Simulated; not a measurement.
# Y2Cu2O6, a composed functional: a self-consistent calculation at fixed positions

Program: an electronic-structure code (development build), plane waves with its own PAW datasets. The cell is a known structure type with other elements put in, at an estimated volume. It was generated, and needn't be a real material.

## Input

Lengths are in Å, energies in eV and positions fractional. Keys for the starting density, mixing and convergence are left out.

```yaml
crystal:
  lattice:
    - [1.828097, 3.166367, 0.0]
    - [-3.656203, 0.0, 0.0]
    - [0.0, 0.0, 11.435109]
  atoms:
    - { symbol: "Y", position: [0.0, 0.0, 0.0] }
    - { symbol: "Y", position: [0.0, 0.0, 0.5] }
    - { symbol: Cu, position: [0.66667, 0.33334, 0.25] }
    - { symbol: Cu, position: [0.33333, 0.66667, 0.75] }
    - { symbol: O, position: [0.0, 0.0, 0.25] }
    - { symbol: O, position: [0.0, 0.0, 0.75] }
    - { symbol: O, position: [0.66667, 0.33334, 0.08707] }
    - { symbol: O, position: [0.33333, 0.66667, 0.58707] }
    - { symbol: O, position: [0.66667, 0.33334, 0.41293] }
    - { symbol: O, position: [0.33334, 0.66667, 0.91293] }
kpoints:
  mp_grid: { grid: [6, 6, 2], shift: [0.0, 0.0, 0.0] }
magnetization:
  spin_polarized: false
scf:
  occupations: { method: fermi_dirac }
  lower_state_search: "off"
hamiltonian:
  pseudopotentials: { kind: paw }
  xc: { exchange: r2scan, correlation: pbe }
basis:
  ecutwfc: 500
```

## Result

- Free energy: -24397.7382 eV per cell, -2439.7738 eV per atom (its zero depends on the PAW datasets)
- Energy extrapolated to zero smearing: -24397.7010 eV per cell
- Valence electrons: 96
- k-points at the start of the run: 14
- Spin: not polarised

Electrons near each atom are the smooth valence density's integral over a sphere (radii in Å: Y 1.40, Cu 1.40, O 0.95). The spheres may overlap, only waves up to 11 Å⁻¹ are summed, and the values aren't ionic charges.

| Atom | Electrons |
|---|---|
| Y 1 | 8.79 |
| Y 2 | 8.79 |
| Cu 3 | 18.96 |
| Cu 4 | 18.96 |
| O 5 | 5.55 |
| O 6 | 5.55 |
| O 7 | 5.74 |
| O 8 | 5.74 |
| O 9 | 5.74 |
| O 10 | 5.74 |

Long-wave Fourier components of the smooth valence density, as its integral over the cell times exp(-iG·r), in electrons:

| h k l | d, Å | Re | Im |
|---|---|---|---|
| 0 0 2 | 5.718 | -18.5 | 0.00 |
| 0 1 0 | 3.166 | -3.70 | 0.00 |
| 1 -1 0 | 3.166 | -3.70 | 0.00 |
| 1 0 0 | 3.166 | -3.70 | 0.00 |
| 0 1 1 | 3.051 | -33.4 | 0.00 |
| 0 1 -1 | 3.051 | 33.4 | 0.00 |
| 1 -1 1 | 3.051 | -33.4 | 0.00 |
| 1 -1 -1 | 3.051 | 33.4 | 0.00 |
| 1 0 1 | 3.051 | 33.4 | 0.00 |
| 1 0 -1 | 3.051 | -33.4 | 0.00 |
| 0 0 4 | 2.859 | 36.5 | 0.00 |
| 0 1 2 | 2.770 | 11.0 | 0.00 |
| 0 1 -2 | 2.770 | 11.0 | 0.00 |
| 1 -1 2 | 2.770 | 11.0 | 0.00 |

This state isn't known to be the ground state.
